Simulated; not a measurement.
# ZnAgF3, r2SCAN: a self-consistent calculation at fixed positions

Program: an electronic-structure code (development build), plane waves with its own PAW datasets. The cell matches entry 4119063 of the Crystallography Open Database, at 0.994 times its volume per atom.

## Input

Lengths are in Å, energies in eV and positions fractional. Keys for the starting density, mixing and convergence are left out.

```yaml
crystal:
  lattice:
    - [3.882037, 0.0, 0.0]
    - [0.0, 3.882037, 0.0]
    - [0.0, 0.0, 3.882037]
  atoms:
    - { symbol: Zn, position: [0.5, 0.5, 0.5] }
    - { symbol: Ag, position: [0.0, 0.0, 0.0] }
    - { symbol: F, position: [0.5, 0.5, 0.0] }
    - { symbol: F, position: [0.0, 0.5, 0.5] }
    - { symbol: F, position: [0.5, 0.0, 0.5] }
kpoints:
  mp_grid: { grid: [5, 5, 5], shift: [0.5, 0.5, 0.5] }
magnetization:
  spin_polarized: false
scf:
  occupations: { method: fermi_dirac, width: 0.0523 }
  lower_state_search: "off"
hamiltonian:
  pseudopotentials: { kind: paw }
  xc: r2scan
basis:
  ecutwfc: 500
```

## Result

- Free energy: -13360.0282 eV per cell, -2672.0056 eV per atom (its zero depends on the PAW datasets)
- Energy extrapolated to zero smearing: -13360.0282 eV per cell
- Valence electrons: 52
- k-points at the start of the run: 10
- Spin: not polarised

Electrons near each atom are the smooth valence density's integral over a sphere (radii in Å: Zn 1.40, Ag 1.40, F 0.96). The spheres may overlap, only waves up to 11 Å⁻¹ are summed, and the values aren't ionic charges.

| Atom | Electrons |
|---|---|
| Zn 1 | 12.28 |
| Ag 2 | 17.71 |
| F 3 | 6.77 |
| F 4 | 6.77 |
| F 5 | 6.77 |

Long-wave Fourier components of the smooth valence density, as its integral over the cell times exp(-iG·r), in electrons:

| h k l | d, Å | Re | Im |
|---|---|---|---|
| 0 0 1 | 3.882 | -0.83 | 0.00 |
| 0 1 0 | 3.882 | -0.83 | 0.00 |
| 1 0 0 | 3.882 | -0.83 | 0.00 |
| 0 1 1 | 2.745 | 14.7 | 0.00 |
| 0 1 -1 | 2.745 | 14.7 | 0.00 |
| 1 0 1 | 2.745 | 14.7 | 0.00 |
| 1 0 -1 | 2.745 | 14.7 | 0.00 |
| 1 1 0 | 2.745 | 14.7 | 0.00 |
| 1 -1 0 | 2.745 | 14.7 | 0.00 |
| 1 1 1 | 2.241 | 16.2 | 0.00 |
| 1 1 -1 | 2.241 | 16.2 | 0.00 |
| 1 -1 1 | 2.241 | 16.2 | 0.00 |
| 1 -1 -1 | 2.241 | 16.2 | 0.00 |
| 0 0 2 | 1.941 | 26.2 | 0.00 |

This state isn't known to be the ground state.
